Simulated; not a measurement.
# Ru4K4DyAg, revPBE: a self-consistent calculation at fixed positions

Program: an electronic-structure code (development build), plane waves with its own PAW datasets. The cell is a stack of two films. It was generated, and needn't be a real material.

## Input

Lengths are in Å, energies in eV and positions fractional. Keys for the starting density, mixing and convergence are left out.

```yaml
crystal:
  lattice:
    - [3.749423, -0.028658, -0.008895]
    - [0.028658, -3.870989, 0.000566]
    - [-0.048374, -0.003077, 21.266508]
  atoms:
    - { symbol: Ru, position: [0.843864, 0.901173, 0.037043] }
    - { symbol: Ru, position: [0.966188, 0.888315, 0.255311] }
    - { symbol: Ru, position: [0.895831, 0.016353, 0.458424] }
    - { symbol: Ru, position: [0.020308, 0.956643, 0.653606] }
    - { symbol: K, position: [0.353821, 0.526301, 0.15649] }
    - { symbol: K, position: [0.352393, 0.444506, 0.336484] }
    - { symbol: K, position: [0.352857, 0.45099, 0.548925] }
    - { symbol: K, position: [0.472989, 0.504714, 0.740902] }
    - { symbol: Dy, position: [0.017773, 0.09902, 0.843609] }
    - { symbol: Ag, position: [0.475734, 0.481934, 0.930269] }
kpoints:
  mp_grid: { grid: [5, 5, 1], shift: [0.5, 0.0, 0.5] }
magnetization:
  spin_polarized: false
scf:
  occupations: { method: fermi_dirac }
  lower_state_search: "off"
hamiltonian:
  pseudopotentials: { kind: paw }
  xc: revpbe
basis:
  ecutwfc: 420
```

## Result

- Free energy: -47886.4323 eV per cell, -4788.6432 eV per atom (its zero depends on the PAW datasets)
- Energy extrapolated to zero smearing: -47885.5006 eV per cell
- Valence electrons: 139
- k-points at the start of the run: 13
- Spin: not polarised

Electrons near each atom are the smooth valence density's integral over a sphere (radii in Å: Ru 1.40, K 1.40, Dy 1.40, Ag 1.40). The spheres may overlap, only waves up to 11 Å⁻¹ are summed, and the values aren't ionic charges.

| Atom | Electrons |
|---|---|
| Ru 1 | 14.50 |
| Ru 2 | 14.73 |
| Ru 3 | 14.61 |
| Ru 4 | 14.67 |
| K 5 | 7.89 |
| K 6 | 7.92 |
| K 7 | 7.91 |
| K 8 | 7.96 |
| Dy 9 | 17.86 |
| Ag 10 | 17.92 |

Long-wave Fourier components of the smooth valence density, as its integral over the cell times exp(-iG·r), in electrons:

| h k l | d, Å | Re | Im |
|---|---|---|---|
| 0 0 1 | 21.266 | 9.95 | 10.4 |
| 0 0 2 | 10.633 | 2.05 | 12.9 |
| 0 0 3 | 7.089 | 0.01 | 15.5 |
| 0 0 4 | 5.317 | 3.57 | 6.53 |
| 0 0 5 | 4.253 | -11.2 | -25.4 |
| 0 1 0 | 3.871 | 15.0 | 3.30 |
| 0 1 1 | 3.808 | 3.63 | 3.75 |
| 0 1 -1 | 3.808 | -23.1 | 1.81 |
| 1 0 0 | 3.749 | 21.3 | -1.72 |
| 1 0 -1 | 3.695 | -15.0 | 5.38 |
| 1 0 1 | 3.689 | -6.49 | 4.14 |
| 0 1 2 | 3.638 | 14.3 | -6.39 |
| 0 1 -2 | 3.637 | -18.5 | 1.55 |
| 0 0 6 | 3.544 | 5.71 | 2.90 |

This state isn't known to be the ground state.
